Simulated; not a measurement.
# GaLi2IrC4H6, r2SCAN: a self-consistent calculation at fixed positions

Program: an electronic-structure code (development build), plane waves with its own PAW datasets. The cell is a stack of two films. It was generated, and needn't be a real material.

## Input

Lengths are in Å, energies in eV and positions fractional. Keys for the starting density, mixing and convergence are left out.

```yaml
crystal:
  lattice:
    - [5.433778, -0.033091, -0.031347]
    - [0.315889, -4.202905, -0.029359]
    - [-0.03876, 0.044745, 7.038149]
  atoms:
    - { symbol: Ga, position: [0.313191, 0.418142, 0.182924] }
    - { symbol: Li, position: [0.562175, 0.914114, 0.182661] }
    - { symbol: Li, position: [0.057534, 0.91656, 0.180252] }
    - { symbol: Ir, position: [0.80798, 0.411891, 0.185516] }
    - { symbol: C, position: [0.355452, 0.060114, 0.665218] }
    - { symbol: C, position: [0.184769, 0.202494, 0.569609] }
    - { symbol: C, position: [0.568592, 0.889916, 0.785549] }
    - { symbol: C, position: [0.979042, 0.365673, 0.453273] }
    - { symbol: H, position: [0.562652, 0.62468, 0.782739] }
    - { symbol: H, position: [0.978269, 0.630021, 0.451888] }
    - { symbol: H, position: [0.773729, 0.936325, 0.749448] }
    - { symbol: H, position: [0.099789, 0.440061, 0.932635] }
    - { symbol: H, position: [0.76956, 0.31826, 0.484863] }
    - { symbol: H, position: [0.527249, 0.972853, 0.91294] }
kpoints:
  mp_grid: { grid: [4, 4, 3], shift: [0.5, 0.0, 0.5] }
magnetization:
  spin_polarized: false
scf:
  occupations: { method: fermi_dirac }
  lower_state_search: "off"
hamiltonian:
  pseudopotentials: { kind: paw }
  xc: r2scan
basis:
  ecutwfc: 500
```

## Result

- Free energy: -17245.1771 eV per cell, -1231.7984 eV per atom (its zero depends on the PAW datasets)
- Energy extrapolated to zero smearing: -17245.1204 eV per cell
- Valence electrons: 58
- k-points at the start of the run: 24
- Spin: not polarised

Electrons near each atom are the smooth valence density's integral over a sphere (radii in Å: Ga 1.40, Li 1.40, Ir 1.40, C 1.06, H 0.66). The spheres may overlap, only waves up to 11 Å⁻¹ are summed, and the values aren't ionic charges.

| Atom | Electrons |
|---|---|
| Ga 1 | 11.99 |
| Li 2 | 3.09 |
| Li 3 | 3.00 |
| Ir 4 | 16.00 |
| C 5 | 4.32 |
| C 6 | 4.40 |
| C 7 | 4.54 |
| C 8 | 4.31 |
| H 9 | 0.83 |
| H 10 | 0.85 |
| H 11 | 0.76 |
| H 12 | 0.51 |
| H 13 | 0.75 |
| H 14 | 1.04 |

Long-wave Fourier components of the smooth valence density, as its integral over the cell times exp(-iG·r), in electrons:

| h k l | d, Å | Re | Im |
|---|---|---|---|
| 0 0 1 | 7.037 | 5.47 | -20.4 |
| 1 0 0 | 5.416 | 0.45 | 0.84 |
| 1 0 -1 | 4.313 | -8.09 | 9.46 |
| 1 0 1 | 4.271 | -0.80 | -2.70 |
| 0 1 0 | 4.201 | -13.0 | -13.5 |
| 0 1 -1 | 3.627 | 4.12 | -17.7 |
| 0 1 1 | 3.587 | -14.3 | 21.0 |
| 0 0 2 | 3.519 | -16.3 | -18.6 |
| 1 1 0 | 3.458 | -8.63 | -7.10 |
| 1 -1 0 | 3.196 | -3.23 | 2.08 |
| 1 1 -1 | 3.124 | 1.91 | 9.33 |
| 1 1 1 | 3.082 | 3.37 | -2.07 |
| 1 0 -2 | 2.965 | 9.40 | -3.23 |
| 1 0 2 | 2.937 | 2.59 | -1.56 |

This state isn't known to be the ground state.
